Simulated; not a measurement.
# Sn2Ca6H4, r2SCAN: a self-consistent calculation at fixed positions

Program: an electronic-structure code (development build), plane waves with its own PAW datasets. The cell is strained, with displaced atoms. It was generated, and needn't be a real material.

## Input

Lengths are in Å, energies in eV and positions fractional. Keys for the starting density, mixing and convergence are left out.

```yaml
crystal:
  lattice:
    - [4.391906, 5.639961, -0.074371]
    - [4.619009, -5.817034, 0.041464]
    - [0.019375, 0.053175, -5.441298]
  atoms:
    - { symbol: Sn, position: [0.699846, 0.270309, 0.698601] }
    - { symbol: Sn, position: [0.290737, 0.713955, 0.258038] }
    - { symbol: Ca, position: [0.120454, 0.903496, 0.731263] }
    - { symbol: Ca, position: [0.84909, 0.071209, 0.246231] }
    - { symbol: Ca, position: [0.622042, 0.794818, 0.746585] }
    - { symbol: Ca, position: [0.42111, 0.151772, 0.296607] }
    - { symbol: Ca, position: [0.819175, 0.595329, 0.313645] }
    - { symbol: Ca, position: [0.194651, 0.420474, 0.761846] }
    - { symbol: H, position: [0.173487, 0.154611, 0.037151] }
    - { symbol: H, position: [0.864703, 0.87079, 0.444165] }
    - { symbol: H, position: [0.850103, 0.86233, 0.010665] }
    - { symbol: H, position: [0.098828, 0.153593, 0.499024] }
kpoints:
  mp_grid: { grid: [3, 3, 4], shift: [0.0, 0.0, 0.5] }
magnetization:
  spin_polarized: false
scf:
  occupations: { method: gaussian, width: 0.1317 }
  lower_state_search: "off"
hamiltonian:
  pseudopotentials: { kind: paw }
  xc: r2scan
basis:
  ecutwfc: 500
```

## Result

- Free energy: -23077.8387 eV per cell, -1923.1532 eV per atom (its zero depends on the PAW datasets)
- Energy extrapolated to zero smearing: -23077.8387 eV per cell
- Valence electrons: 92
- k-points at the start of the run: 18
- Spin: not polarised

Electrons near each atom are the smooth valence density's integral over a sphere (radii in Å: Sn 1.40, Ca 1.40, H 0.66). The spheres may overlap, only waves up to 11 Å⁻¹ are summed, and the values aren't ionic charges.

| Atom | Electrons |
|---|---|
| Sn 1 | 12.30 |
| Sn 2 | 12.28 |
| Ca 3 | 8.39 |
| Ca 4 | 8.57 |
| Ca 5 | 8.39 |
| Ca 6 | 8.42 |
| Ca 7 | 8.40 |
| Ca 8 | 8.31 |
| H 9 | 0.65 |
| H 10 | 0.73 |
| H 11 | 0.70 |
| H 12 | 0.66 |

Long-wave Fourier components of the smooth valence density, as its integral over the cell times exp(-iG·r), in electrons:

| h k l | d, Å | Re | Im |
|---|---|---|---|
| 0 1 0 | 7.218 | 5.66 | 2.74 |
| 1 0 0 | 6.946 | -0.53 | 2.52 |
| 1 -1 0 | 5.724 | -9.16 | -0.03 |
| 0 0 1 | 5.440 | -10.1 | -0.42 |
| 1 1 0 | 4.503 | 9.92 | 4.85 |
| 0 1 -1 | 4.358 | -7.56 | 4.83 |
| 0 1 1 | 4.331 | 8.77 | -0.62 |
| 1 0 1 | 4.321 | -3.49 | -3.61 |
| 1 0 -1 | 4.246 | 5.94 | -4.96 |
| 1 -1 1 | 3.984 | 0.00 | 10.5 |
| 1 -1 -1 | 3.905 | 6.27 | 2.78 |
| 0 2 0 | 3.609 | -14.0 | -3.82 |
| 1 -2 0 | 3.565 | 11.9 | -6.18 |
| 1 1 1 | 3.482 | -0.13 | 1.00 |

This state isn't known to be the ground state.
